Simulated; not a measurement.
# ZnH, a composed functional: a self-consistent calculation at fixed positions

Program: an electronic-structure code (development build), plane waves with its own PAW datasets. The cell is a known structure type with other elements put in, at an estimated volume. It was generated, and needn't be a real material.

## Input

Lengths are in Å, energies in eV and positions fractional. Keys for the starting density, mixing and convergence are left out.

```yaml
crystal:
  lattice:
    - [2.855162, 0.0, 0.0]
    - [0.0, 2.855162, 0.0]
    - [0.0, 0.0, 2.836757]
  atoms:
    - { symbol: Zn, position: [0.5, 0.5, 0.5] }
    - { symbol: H, position: [0.0, 0.0, 0.0] }
kpoints:
  mp_grid: { grid: [4, 4, 4], shift: [0, 0, 0] }
magnetization:
  spin_polarized: false
scf:
  occupations: { method: fermi_dirac }
hamiltonian:
  pseudopotentials: { kind: paw }
  xc:
    exchange: pbe
    correlation: pbe
    exx: { coeff: 0.498, omega: 0.268 }
basis:
  ecutwfc: 420
```

## Result

The hybrid ran on the mesh above. Its free energy and density were then corrected to a 6×6×6 mesh, by adding the change that a PBE run showed between the two meshes.

- Free energy: -3333.3967 eV per cell, -1666.6983 eV per atom (its zero depends on the PAW datasets)
- Valence electrons: 13
- k-points at the start of the run: 18
- Spin: not polarised

Electrons near each atom are the smooth valence density's integral over a sphere (radii in Å: Zn 1.40, H 0.66). The spheres may overlap, only waves up to 11 Å⁻¹ are summed, and the values aren't ionic charges.

| Atom | Electrons |
|---|---|
| Zn 1 | 10.84 |
| H 2 | 0.52 |

Long-wave Fourier components of the smooth valence density, as its integral over the cell times exp(-iG·r), in electrons:

| h k l | d, Å | Re | Im |
|---|---|---|---|
| 0 1 0 | 2.855 | -7.57 | 0.00 |
| 1 0 0 | 2.855 | -7.57 | 0.00 |
| 0 0 1 | 2.837 | -7.54 | 0.00 |
| 1 1 0 | 2.019 | 6.91 | 0.00 |
| 1 -1 0 | 2.019 | 6.91 | 0.00 |
| 0 1 1 | 2.012 | 6.89 | 0.00 |
| 0 1 -1 | 2.012 | 6.89 | 0.00 |
| 1 0 1 | 2.012 | 6.89 | 0.00 |
| 1 0 -1 | 2.012 | 6.89 | 0.00 |
| 1 1 1 | 1.645 | -5.26 | 0.00 |
| 1 1 -1 | 1.645 | -5.26 | 0.00 |
| 1 -1 1 | 1.645 | -5.26 | 0.00 |
| 1 -1 -1 | 1.645 | -5.26 | 0.00 |
| 0 2 0 | 1.428 | 4.87 | 0.00 |

This state isn't known to be the ground state.
